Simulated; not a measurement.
# Mg2Pb2Hf2S3, a composed functional: a self-consistent calculation at fixed positions

Program: an electronic-structure code (development build), plane waves with its own PAW datasets. The cell is a known structure type with other elements put in, at an estimated volume. It was generated, and needn't be a real material.

## Input

Lengths are in Å, energies in eV and positions fractional. Keys for the starting density, mixing and convergence are left out.

```yaml
crystal:
  lattice:
    - [1.932122, 3.346531, 0.0]
    - [-1.932122, 3.346531, 0.0]
    - [0.0, 0.0, 15.376731]
  atoms:
    - { symbol: Mg, position: [0.0, 0.0, 0.19477] }
    - { symbol: Mg, position: [0.0, 0.0, 0.80523] }
    - { symbol: Pb, position: [0.33333, 0.33334, 0.60123] }
    - { symbol: Pb, position: [0.66667, 0.66666, 0.39877] }
    - { symbol: Hf, position: [0.33333, 0.33334, 0.9106] }
    - { symbol: Hf, position: [0.66667, 0.66666, 0.0894] }
    - { symbol: S, position: [0.33333, 0.33334, 0.29817] }
    - { symbol: S, position: [0.66667, 0.66666, 0.70183] }
    - { symbol: S, position: [0.0, 0.0, 0.5] }
kpoints:
  mp_grid: { grid: [3, 3, 1], shift: [0, 0, 0] }
magnetization:
  spin_polarized: false
scf:
  occupations: { method: fermi_dirac }
hamiltonian:
  pseudopotentials: { kind: paw }
  xc:
    exchange: pbe
    correlation: pbe
    exx: { coeff: 0.482, omega: 0.117 }
basis:
  ecutwfc: 420
```

## Result

The hybrid ran on the mesh above. Its free energy and density were then corrected to a 5×5×2 mesh, by adding the change that a PBE run showed between the two meshes.

- Free energy: -61825.9887 eV per cell, -6869.5543 eV per atom (its zero depends on the PAW datasets)
- Valence electrons: 118
- k-points at the start of the run: 3
- Spin: not polarised

Electrons near each atom are the smooth valence density's integral over a sphere (radii in Å: Mg 1.40, Pb 1.40, Hf 1.40, S 1.32). The spheres may overlap, only waves up to 11 Å⁻¹ are summed, and the values aren't ionic charges.

| Atom | Electrons |
|---|---|
| Mg 1 | 9.18 |
| Mg 2 | 9.18 |
| Pb 3 | 12.07 |
| Pb 4 | 12.07 |
| Hf 5 | 23.61 |
| Hf 6 | 23.61 |
| S 7 | 5.42 |
| S 8 | 5.42 |
| S 9 | 5.54 |

Long-wave Fourier components of the smooth valence density, as its integral over the cell times exp(-iG·r), in electrons:

| h k l | d, Å | Re | Im |
|---|---|---|---|
| 0 0 1 | 15.377 | 18.7 | 0.00 |
| 0 0 2 | 7.688 | 10.6 | 0.00 |
| 0 0 3 | 5.126 | -9.93 | 0.00 |
| 0 0 4 | 3.844 | -31.2 | 0.00 |
| 0 1 0 | 3.346 | -11.8 | 0.00 |
| 1 0 0 | 3.346 | -11.8 | 0.00 |
| 1 1 0 | 3.346 | -11.8 | 0.00 |
| 0 1 1 | 3.270 | 14.0 | 0.00 |
| 0 1 -1 | 3.270 | -25.8 | 0.00 |
| 1 0 1 | 3.270 | 14.0 | 0.00 |
| 1 0 -1 | 3.270 | -25.8 | 0.00 |
| 1 1 1 | 3.270 | -25.8 | 0.00 |
| 1 1 -1 | 3.270 | 14.0 | 0.00 |
| 0 0 5 | 3.075 | -12.2 | 0.00 |

This state isn't known to be the ground state.
